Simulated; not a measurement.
# Tl2Yb2In2, HSE06: a self-consistent calculation at fixed positions

Program: an electronic-structure code (development build), plane waves with its own PAW datasets. The cell is a known structure type with other elements put in, then strained and with its atoms displaced. It was generated, and needn't be a real material.

## Input

Lengths are in Å, energies in eV and positions fractional. Keys for the starting density, mixing and convergence are left out.

```yaml
crystal:
  lattice:
    - [2.417479, 4.320543, -0.080653]
    - [-2.496648, 4.366252, 0.104748]
    - [-0.30972, 0.023239, 8.010833]
  atoms:
    - { symbol: Tl, position: [0.323386, 0.394727, 0.699489], spin: 0.0 }
    - { symbol: Tl, position: [0.692564, 0.617803, 0.212353], spin: 0.0 }
    - { symbol: Yb, position: [0.008715, 0.003599, 0.982293], spin: 1.0 }
    - { symbol: Yb, position: [0.022922, 0.019266, 0.512541], spin: -1.0 }
    - { symbol: In, position: [0.320292, 0.307313, 0.269445], spin: 0.0 }
    - { symbol: In, position: [0.671131, 0.670495, 0.779048], spin: 0.0 }
kpoints:
  mp_grid: { grid: [3, 3, 1], shift: [0, 0, 0] }
magnetization:
  spin_polarized: true
scf:
  occupations: { method: methfessel_paxton, width: 0.032 }
hamiltonian:
  pseudopotentials: { kind: paw }
  xc: hse06
basis:
  ecutwfc: 420
```

## Result

The hybrid ran on the mesh above. Its free energy and density were then corrected to a 4×4×3 mesh, by adding the change that a PBE run showed between the two meshes.

- Free energy: -61688.2087 eV per cell, -10281.3681 eV per atom (its zero depends on the PAW datasets)
- Valence electrons: 100
- k-points at the start of the run: 5
- Spin: collinear
- Total spin moment of the cell: about 0.0 μB

Electrons near each atom are the smooth valence density's integral over a sphere (radii in Å: Tl 1.40, Yb 1.40, In 1.40). The spheres may overlap, only waves up to 11 Å⁻¹ are summed, and the values aren't ionic charges. The spin moments are the program's own, from other spheres that don't overlap.

| Atom | Electrons | Spin moment, μB |
|---|---|---|
| Tl 1 | 11.43 | -0.01 |
| Tl 2 | 11.41 | -0.01 |
| Yb 3 | 22.05 | -0.02 |
| Yb 4 | 22.07 | -0.01 |
| In 5 | 11.50 | -0.01 |
| In 6 | 11.52 | -0.01 |

Long-wave Fourier components of the smooth valence density, as its integral over the cell times exp(-iG·r), in electrons:

| h k l | d, Å | Re | Im |
|---|---|---|---|
| 0 0 1 | 7.993 | -0.28 | 3.89 |
| 1 1 0 | 4.343 | 20.8 | -7.35 |
| 0 1 0 | 4.303 | 16.4 | -2.79 |
| 1 0 0 | 4.237 | 22.3 | -3.72 |
| 0 0 2 | 3.997 | 4.40 | -2.55 |
| 0 1 1 | 3.903 | -5.10 | 9.66 |
| 1 0 -1 | 3.846 | 0.73 | 6.01 |
| 1 1 1 | 3.823 | -1.16 | 3.06 |
| 1 1 -1 | 3.809 | 1.56 | -9.65 |
| 0 1 -1 | 3.684 | 5.58 | 5.09 |
| 1 0 1 | 3.649 | -0.26 | 10.6 |
| 0 1 2 | 3.035 | 46.3 | 2.34 |
| 1 0 -2 | 3.004 | 45.1 | -5.53 |
| 1 1 2 | 2.948 | 45.2 | -4.21 |

This state isn't known to be the ground state.
